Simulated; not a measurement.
# ReTi, a composed functional +U: a self-consistent calculation at fixed positions

Program: an electronic-structure code (development build), plane waves with its own PAW datasets. The cell matches entry 1523516 of the Crystallography Open Database, at 1.046 times its volume per atom.

## Input

Lengths are in Å, energies in eV and positions fractional. Keys for the starting density, mixing and convergence are left out.

```yaml
crystal:
  lattice:
    - [3.165391, 0.0, 0.0]
    - [0.0, 3.165391, 0.0]
    - [0.0, 0.0, 3.165391]
  atoms:
    - { symbol: Re, position: [0.0, 0.0, 0.0] }
    - { symbol: Ti, position: [0.5, 0.5, 0.5] }
kpoints:
  mp_grid: { grid: [6, 6, 6], shift: [0.5, 0.5, 0.5] }
magnetization:
  spin_polarized: false
scf:
  occupations: { method: fermi_dirac }
  lower_state_search: "off"
hamiltonian:
  pseudopotentials: { kind: paw }
  xc:
    exchange: { pbe: { weight: 1.0, kappa: 1.293, mu: 0.2768 } }
    correlation: pbesol
  hubbard:
    projectors: all-electron-ortho-atomic
    sites:
      - { species: Re, l: d, u_eff: 1.99 }
      - { species: Ti, l: d, u_eff: 2.81 }
basis:
  ecutwfc: 420
```

## Result

- Free energy: -13500.7498 eV per cell, -6750.3749 eV per atom (its zero depends on the PAW datasets)
- Energy extrapolated to zero smearing: -13500.7246 eV per cell
- Valence electrons: 27
- k-points at the start of the run: 10
- Spin: not polarised

Electrons near each atom are the smooth valence density's integral over a sphere (radii in Å: Re 1.40, Ti 1.40). The spheres may overlap, only waves up to 11 Å⁻¹ are summed, and the values aren't ionic charges.

| Atom | Electrons |
|---|---|
| Re 1 | 13.73 |
| Ti 2 | 11.14 |

Eigenvalues of the Hubbard occupation matrices (for one spin):

- Re 1 5d: 0.52 0.52 0.69 0.69 0.69
- Ti 2 3d: 0.19 0.19 0.35 0.35 0.35

Long-wave Fourier components of the smooth valence density, as its integral over the cell times exp(-iG·r), in electrons:

| h k l | d, Å | Re | Im |
|---|---|---|---|
| 0 0 1 | 3.165 | 1.16 | 0.00 |
| 0 1 0 | 3.165 | 1.16 | 0.00 |
| 1 0 0 | 3.165 | 1.16 | 0.00 |
| 0 1 1 | 2.238 | 11.0 | 0.00 |
| 0 1 -1 | 2.238 | 11.0 | 0.00 |
| 1 0 1 | 2.238 | 11.0 | 0.00 |
| 1 0 -1 | 2.238 | 11.0 | 0.00 |
| 1 1 0 | 2.238 | 11.0 | 0.00 |
| 1 -1 0 | 2.238 | 11.0 | 0.00 |
| 1 1 1 | 1.827 | -0.48 | 0.00 |
| 1 1 -1 | 1.827 | -0.48 | 0.00 |
| 1 -1 1 | 1.827 | -0.48 | 0.00 |
| 1 -1 -1 | 1.827 | -0.48 | 0.00 |
| 0 0 2 | 1.583 | 5.89 | 0.00 |

This state isn't known to be the ground state.
